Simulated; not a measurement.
# PEu, PBE: a self-consistent calculation at fixed positions

Program: an electronic-structure code (development build), plane waves with its own PAW datasets. The cell is a known structure type with other elements put in, then strained and with its atoms displaced. It was generated, and needn't be a real material.

## Input

Lengths are in Å, energies in eV and positions fractional. Keys for the starting density, mixing and convergence are left out.

```yaml
crystal:
  lattice:
    - [-0.015452, 2.872411, 2.796471]
    - [2.918344, -0.018731, 2.79975]
    - [2.987004, 2.944349, -0.08739]
  atoms:
    - { symbol: P, position: [0.98045, 0.994335, 0.021426] }
    - { symbol: Eu, position: [0.518098, 0.513995, 0.537482] }
kpoints:
  mp_grid: { grid: [5, 5, 5], shift: [0.0, 0.0, 0.0] }
magnetization:
  spin_polarized: false
scf:
  occupations: { method: fermi_dirac }
  lower_state_search: "off"
hamiltonian:
  pseudopotentials: { kind: paw }
  xc: pbe
basis:
  ecutwfc: 420
```

## Result

- Free energy: -9518.2864 eV per cell, -4759.1432 eV per atom (its zero depends on the PAW datasets)
- Energy extrapolated to zero smearing: -9517.8711 eV per cell
- Valence electrons: 22
- k-points at the start of the run: 63
- Spin: not polarised

Electrons near each atom are the smooth valence density's integral over a sphere (radii in Å: P 1.39, Eu 1.40). The spheres may overlap, only waves up to 11 Å⁻¹ are summed, and the values aren't ionic charges.

| Atom | Electrons |
|---|---|
| P 1 | 4.55 |
| Eu 2 | 14.74 |

Long-wave Fourier components of the smooth valence density, as its integral over the cell times exp(-iG·r), in electrons:

| h k l | d, Å | Re | Im |
|---|---|---|---|
| 0 0 1 | 3.443 | -8.05 | 2.19 |
| 0 1 0 | 3.337 | -8.17 | 1.01 |
| 1 0 0 | 3.331 | -8.15 | 1.49 |
| 1 1 1 | 3.306 | -7.19 | 4.50 |
| 0 1 1 | 2.959 | 10.8 | -3.17 |
| 1 0 1 | 2.916 | 10.5 | -3.19 |
| 1 1 0 | 2.840 | 10.5 | -1.54 |
| 1 1 2 | 2.095 | 5.37 | -3.98 |
| 1 0 -1 | 2.079 | 6.56 | 0.86 |
| 0 1 -1 | 2.067 | 6.46 | 0.97 |
| 1 -1 0 | 2.059 | 6.52 | -0.12 |
| 1 2 1 | 2.020 | 5.48 | -2.97 |
| 2 1 1 | 2.004 | 5.30 | -3.03 |
| 0 1 2 | 1.804 | -4.15 | 2.60 |

This state isn't known to be the ground state.
